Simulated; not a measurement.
# Cl8Pt2, r2SCAN: a self-consistent calculation at fixed positions

Program: an electronic-structure code (development build), plane waves with its own PAW datasets. The cell is a known structure type with other elements put in, at an estimated volume. It was generated, and needn't be a real material.

## Input

Lengths are in Å, energies in eV and positions fractional. Keys for the starting density, mixing and convergence are left out.

```yaml
crystal:
  lattice:
    - [-4.098847, 4.098847, 3.660436]
    - [4.098847, -4.098847, 3.660436]
    - [4.098847, 4.098847, -3.660436]
  atoms:
    - { symbol: Cl, position: [0.352, 0.795, 0.557] }
    - { symbol: Cl, position: [0.795, 0.738, 0.443] }
    - { symbol: Cl, position: [0.738, 0.795, 0.943] }
    - { symbol: Cl, position: [0.795, 0.352, 0.057] }
    - { symbol: Cl, position: [0.648, 0.205, 0.443] }
    - { symbol: Cl, position: [0.205, 0.648, 0.943] }
    - { symbol: Cl, position: [0.262, 0.205, 0.057] }
    - { symbol: Cl, position: [0.205, 0.262, 0.557] }
    - { symbol: Pt, position: [0.125, 0.875, 0.25] }
    - { symbol: Pt, position: [0.875, 0.125, 0.75] }
kpoints:
  mp_grid: { grid: [4, 4, 3], shift: [0.0, 0.0, 0.0] }
magnetization:
  spin_polarized: false
scf:
  occupations: { method: methfessel_paxton, width: 0.0626 }
  lower_state_search: "off"
hamiltonian:
  pseudopotentials: { kind: paw }
  xc: r2scan
basis:
  ecutwfc: 500
```

## Result

- Free energy: -33740.8995 eV per cell, -3374.0899 eV per atom (its zero depends on the PAW datasets)
- Energy extrapolated to zero smearing: -33740.9000 eV per cell
- Valence electrons: 92
- k-points at the start of the run: 17
- Spin: not polarised

Electrons near each atom are the smooth valence density's integral over a sphere (radii in Å: Cl 1.28, Pt 1.40). The spheres may overlap, only waves up to 11 Å⁻¹ are summed, and the values aren't ionic charges.

| Atom | Electrons |
|---|---|
| Cl 1 | 6.03 |
| Cl 2 | 6.03 |
| Cl 3 | 6.03 |
| Cl 4 | 6.03 |
| Cl 5 | 6.03 |
| Cl 6 | 6.03 |
| Cl 7 | 6.03 |
| Cl 8 | 6.03 |
| Pt 9 | 16.40 |
| Pt 10 | 16.40 |

Long-wave Fourier components of the smooth valence density, as its integral over the cell times exp(-iG·r), in electrons:

| h k l | d, Å | Re | Im |
|---|---|---|---|
| 0 1 0 | 5.460 | 19.9 | 0.00 |
| 0 1 -1 | 5.460 | -19.9 | 0.00 |
| 1 0 0 | 5.460 | 19.9 | 0.00 |
| 1 0 -1 | 5.460 | 19.9 | 0.00 |
| 1 -1 1 | 4.099 | -30.8 | 0.00 |
| 1 -1 -1 | 4.099 | 30.8 | 0.00 |
| 0 1 1 | 3.278 | 7.92 | 0.00 |
| 0 1 -2 | 3.278 | -7.93 | 0.00 |
| 1 0 1 | 3.278 | -7.92 | 0.00 |
| 1 0 -2 | 3.278 | -7.93 | 0.00 |
| 1 -2 0 | 3.278 | -7.92 | 0.00 |
| 1 -2 1 | 3.278 | -7.93 | 0.00 |
| 2 -1 0 | 3.278 | -7.92 | 0.00 |
| 2 -1 -1 | 3.278 | 7.93 | 0.00 |

This state isn't known to be the ground state.
